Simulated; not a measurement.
# Os3NdZn2, r2SCAN: a self-consistent calculation at fixed positions

Program: an electronic-structure code (development build), plane waves with its own PAW datasets. The cell is a known structure type with other elements put in, then strained and with its atoms displaced. It was generated, and needn't be a real material.

## Input

Lengths are in Å, energies in eV and positions fractional. Keys for the starting density, mixing and convergence are left out.

```yaml
crystal:
  lattice:
    - [2.121209, 3.709325, -0.029929]
    - [-2.107601, 3.701469, -0.01309]
    - [-0.026821, -0.039562, 6.757042]
  atoms:
    - { symbol: Os, position: [0.314148, 0.345935, 0.641708] }
    - { symbol: Os, position: [0.650327, 0.671762, 0.35696] }
    - { symbol: Os, position: [0.975688, 0.032463, 0.489768] }
    - { symbol: Nd, position: [0.013004, 0.977558, 0.006171] }
    - { symbol: Zn, position: [0.345408, 0.306364, 0.256091] }
    - { symbol: Zn, position: [0.650651, 0.68468, 0.748556] }
kpoints:
  mp_grid: { grid: [5, 5, 3], shift: [0.0, 0.5, 0.0] }
magnetization:
  spin_polarized: false
scf:
  occupations: { method: fermi_dirac }
  lower_state_search: standard
hamiltonian:
  pseudopotentials: { kind: paw }
  xc: r2scan
basis:
  ecutwfc: 500
```

## Result

- Free energy: -48184.9501 eV per cell, -8030.8250 eV per atom (its zero depends on the PAW datasets)
- Energy extrapolated to zero smearing: -48184.7408 eV per cell
- Valence electrons: 86
- k-points at the start of the run: 38
- Spin: not polarised

Electrons near each atom are the smooth valence density's integral over a sphere (radii in Å: Os 1.40, Nd 1.40, Zn 1.40). The spheres may overlap, only waves up to 11 Å⁻¹ are summed, and the values aren't ionic charges.

| Atom | Electrons |
|---|---|
| Os 1 | 14.95 |
| Os 2 | 15.01 |
| Os 3 | 14.93 |
| Nd 4 | 11.47 |
| Zn 5 | 11.78 |
| Zn 6 | 11.67 |

Long-wave Fourier components of the smooth valence density, as its integral over the cell times exp(-iG·r), in electrons:

| h k l | d, Å | Re | Im |
|---|---|---|---|
| 0 0 1 | 6.756 | -20.6 | -1.42 |
| 1 1 0 | 3.705 | -1.83 | -1.07 |
| 1 0 0 | 3.679 | -2.60 | -0.37 |
| 0 1 0 | 3.667 | 0.37 | -0.61 |
| 0 0 2 | 3.378 | -5.10 | 1.20 |
| 1 1 -1 | 3.265 | 2.29 | 2.06 |
| 1 0 -1 | 3.248 | 4.74 | -1.58 |
| 1 1 1 | 3.233 | 4.90 | -0.04 |
| 0 1 1 | 3.224 | 0.64 | 0.85 |
| 0 1 -1 | 3.221 | 7.33 | 4.99 |
| 1 0 1 | 3.214 | 2.52 | -0.69 |
| 1 1 -2 | 2.511 | 10.0 | -0.56 |
| 1 0 -2 | 2.504 | 34.1 | 1.93 |
| 0 1 2 | 2.486 | 7.90 | 0.20 |

This state isn't known to be the ground state.
